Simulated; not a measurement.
# RbHgP3, a composed functional: a self-consistent calculation at fixed positions

Program: an electronic-structure code (development build), plane waves with its own PAW datasets. The cell is a known structure type with other elements put in, then strained and with its atoms displaced. It was generated, and needn't be a real material.

## Input

Lengths are in Å, energies in eV and positions fractional. Keys for the starting density, mixing and convergence are left out.

```yaml
crystal:
  lattice:
    - [4.871923, 0.044563, 0.033055]
    - [0.044563, 4.940861, -0.004791]
    - [0.033055, -0.004791, 4.842278]
  atoms:
    - { symbol: Rb, position: [0.005173, 0.011452, 0.001647] }
    - { symbol: Hg, position: [0.488598, 0.506895, 0.496707] }
    - { symbol: P, position: [0.997303, 0.501542, 0.493844] }
    - { symbol: P, position: [0.489348, 0.998569, 0.501071] }
    - { symbol: P, position: [0.510582, 0.509087, 0.995858] }
kpoints:
  mp_grid: { grid: [4, 4, 4], shift: [0.5, 0.0, 0.0] }
magnetization:
  spin_polarized: false
scf:
  occupations: { method: cold, width: 0.2692 }
  lower_state_search: "off"
hamiltonian:
  pseudopotentials: { kind: paw }
  xc: { exchange: pbe, correlation: lyp }
basis:
  ecutwfc: 420
```

## Result

- Free energy: -19330.4744 eV per cell, -3866.0949 eV per atom (its zero depends on the PAW datasets)
- Energy extrapolated to zero smearing: -19330.4637 eV per cell
- Valence electrons: 44
- k-points at the start of the run: 32
- Spin: not polarised

Electrons near each atom are the smooth valence density's integral over a sphere (radii in Å: Rb 1.40, Hg 1.40, P 1.39). The spheres may overlap, only waves up to 11 Å⁻¹ are summed, and the values aren't ionic charges.

| Atom | Electrons |
|---|---|
| Rb 1 | 7.51 |
| Hg 2 | 19.06 |
| P 3 | 4.35 |
| P 4 | 4.30 |
| P 5 | 4.35 |

Long-wave Fourier components of the smooth valence density, as its integral over the cell times exp(-iG·r), in electrons:

| h k l | d, Å | Re | Im |
|---|---|---|---|
| 0 1 0 | 4.940 | -13.3 | 0.50 |
| 1 0 0 | 4.871 | -13.2 | -1.32 |
| 0 0 1 | 4.842 | -13.2 | -0.42 |
| 1 1 0 | 3.501 | 16.4 | -0.61 |
| 0 1 -1 | 3.462 | 16.3 | -1.14 |
| 1 0 1 | 3.458 | 16.3 | 1.17 |
| 0 1 1 | 3.454 | 16.3 | -0.58 |
| 1 -1 0 | 3.437 | 16.2 | 1.55 |
| 1 0 -1 | 3.411 | 16.2 | 1.02 |
| 1 1 1 | 2.848 | -3.44 | -1.01 |
| 1 1 -1 | 2.826 | -3.51 | -0.60 |
| 1 -1 1 | 2.818 | -3.38 | -1.29 |
| 1 -1 -1 | 2.788 | -3.51 | -0.90 |
| 0 2 0 | 2.470 | 16.3 | -1.44 |

This state isn't known to be the ground state.
